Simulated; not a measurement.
# N2W2, LDA with spin-orbit coupling: a self-consistent calculation at fixed positions

Program: an electronic-structure code (development build), plane waves with its own PAW datasets. The cell is strained, with displaced atoms. It was generated, and needn't be a real material.

## Input

Lengths are in Å, energies in eV and positions fractional. Keys for the starting density, mixing and convergence are left out.

```yaml
crystal:
  lattice:
    - [1.450635, 2.49404, -0.012876]
    - [-1.471926, 2.506332, -0.003233]
    - [-0.018887, -0.018215, 5.645922]
  atoms:
    - { symbol: "N", position: [0.955653, 0.066728, 0.043537] }
    - { symbol: "N", position: [0.014135, 0.034164, 0.507335] }
    - { symbol: W, position: [0.37626, 0.279988, 0.265932], spin: 1, spin_axis: [-0.00335, -0.00323, 0.99999] }
    - { symbol: W, position: [0.354931, 0.346676, 0.762648], spin: 1, spin_axis: [-0.00335, -0.00323, 0.99999] }
kpoints:
  mp_grid: { grid: [7, 7, 3], shift: [0.0, 0.0, 0.0] }
magnetization:
  noncollinear: true
  spin_orbit: true
scf:
  occupations: { method: fermi_dirac }
hamiltonian:
  pseudopotentials: { kind: paw_fr }
  xc: lda
basis:
  ecutwfc: 420
```

## Result

- Free energy: -21055.3107 eV per cell, -5263.8277 eV per atom (its zero depends on the PAW datasets)
- Energy extrapolated to zero smearing: -21055.2695 eV per cell
- Valence electrons: 38
- k-points at the start of the run: 147
- Spin: spinor wavefunctions, with every site's spin moment under 0.01 μB

Electrons near each atom are the smooth valence density's integral over a sphere (radii in Å: N 1.02, W 1.40). The spheres may overlap, only waves up to 11 Å⁻¹ are summed, and the values aren't ionic charges.

| Atom | Electrons |
|---|---|
| N 1 | 5.12 |
| N 2 | 5.08 |
| W 3 | 13.29 |
| W 4 | 12.80 |

Long-wave Fourier components of the smooth valence density, as the integral over the cell of the density times exp(-iG·r), in electrons:

| h k l | d, Å | Re | Im |
|---|---|---|---|
| 0 0 1 | 5.646 | -0.39 | -0.97 |
| 0 0 2 | 2.823 | -7.72 | 0.49 |
| 0 1 0 | 2.533 | 0.91 | -12.3 |
| 1 0 0 | 2.514 | -2.22 | -8.06 |
| 1 1 0 | 2.500 | 0.49 | 8.99 |
| 0 1 1 | 2.313 | -1.49 | -2.78 |
| 0 1 -1 | 2.308 | 0.72 | 2.19 |
| 1 0 -1 | 2.304 | -0.70 | 1.01 |
| 1 1 -1 | 2.292 | 0.84 | -0.32 |
| 1 0 1 | 2.289 | 0.59 | 0.90 |
| 1 1 1 | 2.280 | -0.49 | 1.08 |
| 0 1 2 | 1.887 | 6.51 | 3.54 |
| 1 0 -2 | 1.886 | 6.70 | 7.23 |
| 0 1 -2 | 1.883 | 5.15 | 6.50 |

This state isn't known to be the ground state.
